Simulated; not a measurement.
# Ca2Si8, a composed functional: a self-consistent calculation at fixed positions

Program: an electronic-structure code (development build), plane waves with its own PAW datasets. The cell is a known structure type with other elements put in, at an estimated volume. It was generated, and needn't be a real material.

## Input

Lengths are in Å, energies in eV and positions fractional. Keys for the starting density, mixing and convergence are left out.

```yaml
crystal:
  lattice:
    - [5.417004, 0.0, 0.0]
    - [2.708502, -5.678525, 0.0]
    - [2.091679, 0.0, -5.553056]
  atoms:
    - { symbol: Ca, position: [0.06241, 0.87518, 0.75] }
    - { symbol: Ca, position: [0.93759, 0.12482, 0.25] }
    - { symbol: Si, position: [0.36236, 0.82282, 0.32203] }
    - { symbol: Si, position: [0.81482, 0.82282, 0.17797] }
    - { symbol: Si, position: [0.63764, 0.17718, 0.67797] }
    - { symbol: Si, position: [0.18518, 0.17718, 0.82203] }
    - { symbol: Si, position: [0.49503, 0.5577, 0.81004] }
    - { symbol: Si, position: [0.94727, 0.5577, 0.68996] }
    - { symbol: Si, position: [0.50497, 0.4423, 0.18996] }
    - { symbol: Si, position: [0.05273, 0.4423, 0.31004] }
kpoints:
  mp_grid: { grid: [3, 2, 2], shift: [0, 0, 0] }
magnetization:
  spin_polarized: false
scf:
  occupations: { method: fermi_dirac }
hamiltonian:
  pseudopotentials: { kind: paw }
  xc: { exchange: pbesol, correlation: pbesol, exx: { coeff: 0.106 } }
basis:
  ecutwfc: 420
```

## Result

The hybrid ran on the mesh above. Its free energy and density were then corrected to a 4×3×3 mesh, by adding the change that a PBEsol run showed between the two meshes.

- Free energy: -8568.9076 eV per cell, -856.8908 eV per atom (its zero depends on the PAW datasets)
- Valence electrons: 52
- k-points at the start of the run: 8
- Spin: not polarised

Electrons near each atom are the smooth valence density's integral over a sphere (radii in Å: Ca 1.40, Si 1.40). The spheres may overlap, only waves up to 11 Å⁻¹ are summed, and the values aren't ionic charges.

| Atom | Electrons |
|---|---|
| Ca 1 | 9.44 |
| Ca 2 | 9.44 |
| Si 3 | 3.53 |
| Si 4 | 3.52 |
| Si 5 | 3.53 |
| Si 6 | 3.52 |
| Si 7 | 3.60 |
| Si 8 | 3.60 |
| Si 9 | 3.60 |
| Si 10 | 3.60 |

Long-wave Fourier components of the smooth valence density, as its integral over the cell times exp(-iG·r), in electrons:

| h k l | d, Å | Re | Im |
|---|---|---|---|
| 0 1 0 | 5.678 | 6.18 | 0.00 |
| 1 0 0 | 4.629 | 12.6 | 0.00 |
| 1 1 0 | 4.629 | 12.6 | 0.00 |
| 1 0 1 | 4.301 | 3.92 | 0.00 |
| 1 1 1 | 4.301 | -3.93 | 0.00 |
| 0 1 1 | 3.970 | -6.16 | 0.00 |
| 0 1 -1 | 3.970 | 6.17 | 0.00 |
| 1 0 -1 | 3.099 | -4.75 | 0.00 |
| 1 1 -1 | 3.099 | 4.76 | 0.00 |
| 1 2 0 | 3.033 | 4.93 | 0.00 |
| 1 -1 0 | 3.033 | 4.93 | 0.00 |
| 1 2 1 | 2.935 | -14.3 | 0.00 |
| 1 -1 1 | 2.935 | 14.3 | 0.00 |
| 0 2 0 | 2.839 | 0.63 | 0.00 |

This state isn't known to be the ground state.
